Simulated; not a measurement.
# PIn, HSE06: a self-consistent calculation at fixed positions

Program: an electronic-structure code (development build), plane waves with its own PAW datasets. The cell is a known structure type with other elements put in, then strained and with its atoms displaced. It was generated, and needn't be a real material.

## Input

Lengths are in Å, energies in eV and positions fractional. Keys for the starting density, mixing and convergence are left out.

```yaml
crystal:
  lattice:
    - [0.002455, 2.774654, 2.797423]
    - [2.8555, 0.025788, 2.774091]
    - [2.949043, 2.844864, -0.067755]
  atoms:
    - { symbol: P, position: [0.222489, 0.22013, 0.280068] }
    - { symbol: In, position: [0.006389, 0.988812, 0.992482] }
kpoints:
  mp_grid: { grid: [4, 4, 3], shift: [0, 0, 0] }
magnetization:
  spin_polarized: false
scf:
  occupations: { method: fermi_dirac, width: 0.0257 }
hamiltonian:
  pseudopotentials: { kind: paw }
  xc: hse06
basis:
  ecutwfc: 420
```

## Result

The hybrid ran on the mesh above. Its free energy and density were then corrected to a 6×6×5 mesh, by adding the change that a PBE run showed between the two meshes.

- Free energy: -6358.2725 eV per cell, -3179.1363 eV per atom (its zero depends on the PAW datasets)
- Valence electrons: 18
- k-points at the start of the run: 26
- Spin: not polarised

Electrons near each atom are the smooth valence density's integral over a sphere (radii in Å: P 1.39, In 1.40). The spheres may overlap, only waves up to 11 Å⁻¹ are summed, and the values aren't ionic charges.

| Atom | Electrons |
|---|---|
| P 1 | 4.79 |
| In 2 | 11.72 |

Long-wave Fourier components of the smooth valence density, as its integral over the cell times exp(-iG·r), in electrons:

| h k l | d, Å | Re | Im |
|---|---|---|---|
| 0 0 1 | 3.366 | 7.85 | -1.92 |
| 1 1 1 | 3.261 | 7.69 | 2.79 |
| 1 0 0 | 3.256 | 8.44 | -2.46 |
| 0 1 0 | 3.223 | 8.38 | -1.53 |
| 0 1 1 | 2.899 | 5.59 | 0.86 |
| 1 1 0 | 2.818 | 5.68 | -0.33 |
| 1 0 1 | 2.795 | 5.57 | 0.07 |
| 1 0 -1 | 2.053 | 5.27 | -0.33 |
| 1 1 2 | 2.047 | 5.22 | 0.61 |
| 0 1 -1 | 2.000 | 5.03 | 0.19 |
| 1 2 1 | 1.990 | 4.94 | 0.78 |
| 1 -1 0 | 1.980 | 4.94 | -0.53 |
| 2 1 1 | 1.970 | 4.91 | 0.24 |
| 0 1 2 | 1.772 | 3.84 | 0.63 |

This state isn't known to be the ground state.
